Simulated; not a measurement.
# Nb2MnBa3O9, r2SCAN: a self-consistent calculation at fixed positions

Program: an electronic-structure code (development build), plane waves with its own PAW datasets. The cell is disordered. It was generated, and needn't be a real material.

## Input

Lengths are in Å, energies in eV and positions fractional. Keys for the starting density, mixing and convergence are left out.

```yaml
crystal:
  lattice:
    - [6.453602, -1.775326, -0.849344]
    - [0.609976, 6.231721, 0.326246]
    - [0.583297, 1.640367, 5.804118]
  atoms:
    - { symbol: Nb, position: [0.023749, 0.447122, 0.259021] }
    - { symbol: Nb, position: [0.932396, 0.89531, 0.228383] }
    - { symbol: Mn, position: [0.570735, 0.869907, 0.763706] }
    - { symbol: Ba, position: [0.440523, 0.912201, 0.217421] }
    - { symbol: Ba, position: [0.272176, 0.422406, 0.848831] }
    - { symbol: Ba, position: [0.582781, 0.366623, 0.446879] }
    - { symbol: O, position: [0.876078, 0.983321, 0.648276] }
    - { symbol: O, position: [0.816165, 0.344573, 0.827003] }
    - { symbol: O, position: [0.743103, 0.710849, 0.598] }
    - { symbol: O, position: [0.264131, 0.084501, 0.658097] }
    - { symbol: O, position: [0.190575, 0.864894, 0.543572] }
    - { symbol: O, position: [0.191669, 0.134642, 0.3492] }
    - { symbol: O, position: [0.13563, 0.986788, 0.91124] }
    - { symbol: O, position: [0.021868, 0.721685, 0.756076] }
    - { symbol: O, position: [0.668946, 0.324752, 0.049536] }
kpoints:
  mp_grid: { grid: [3, 3, 3], shift: [0.0, 0.0, 0.0] }
magnetization:
  spin_polarized: false
scf:
  occupations: { method: tetrahedron }
  lower_state_search: "off"
hamiltonian:
  pseudopotentials: { kind: paw }
  xc: r2scan
basis:
  ecutwfc: 500
```

## Result

- Free energy: -36011.7085 eV per cell, -2400.7806 eV per atom (its zero depends on the PAW datasets)
- Valence electrons: 125
- k-points at the start of the run: 14
- Spin: not polarised

Electrons near each atom are the smooth valence density's integral over a sphere (radii in Å: Nb 1.40, Mn 1.40, Ba 1.40, O 0.95). The spheres may overlap, only waves up to 11 Å⁻¹ are summed, and the values aren't ionic charges.

| Atom | Electrons |
|---|---|
| Nb 1 | 11.00 |
| Nb 2 | 10.94 |
| Mn 3 | 14.15 |
| Ba 4 | 7.50 |
| Ba 5 | 7.46 |
| Ba 6 | 7.49 |
| O 7 | 5.37 |
| O 8 | 5.38 |
| O 9 | 5.47 |
| O 10 | 5.49 |
| O 11 | 5.51 |
| O 12 | 5.62 |
| O 13 | 5.52 |
| O 14 | 5.38 |
| O 15 | 5.49 |

Long-wave Fourier components of the smooth valence density, as its integral over the cell times exp(-iG·r), in electrons:

| h k l | d, Å | Re | Im |
|---|---|---|---|
| 1 0 0 | 6.636 | 10.0 | 0.90 |
| 0 1 0 | 5.854 | 17.5 | 7.39 |
| 0 0 1 | 5.718 | -5.65 | 9.77 |
| 0 1 1 | 4.950 | -16.0 | 1.85 |
| 1 -1 0 | 4.762 | 3.21 | -9.54 |
| 1 0 -1 | 4.433 | 3.80 | 12.7 |
| 1 -1 -1 | 4.330 | -3.82 | 3.95 |
| 1 0 1 | 4.237 | -4.27 | -9.48 |
| 1 1 0 | 4.093 | -6.72 | -6.26 |
| 1 1 1 | 3.683 | 5.47 | -1.68 |
| 0 1 -1 | 3.564 | 5.57 | -13.5 |
| 2 0 0 | 3.318 | 2.19 | -12.7 |
| 1 -1 1 | 3.227 | -13.4 | 6.21 |
| 2 -1 0 | 3.095 | 0.05 | -13.4 |

This state isn't known to be the ground state.
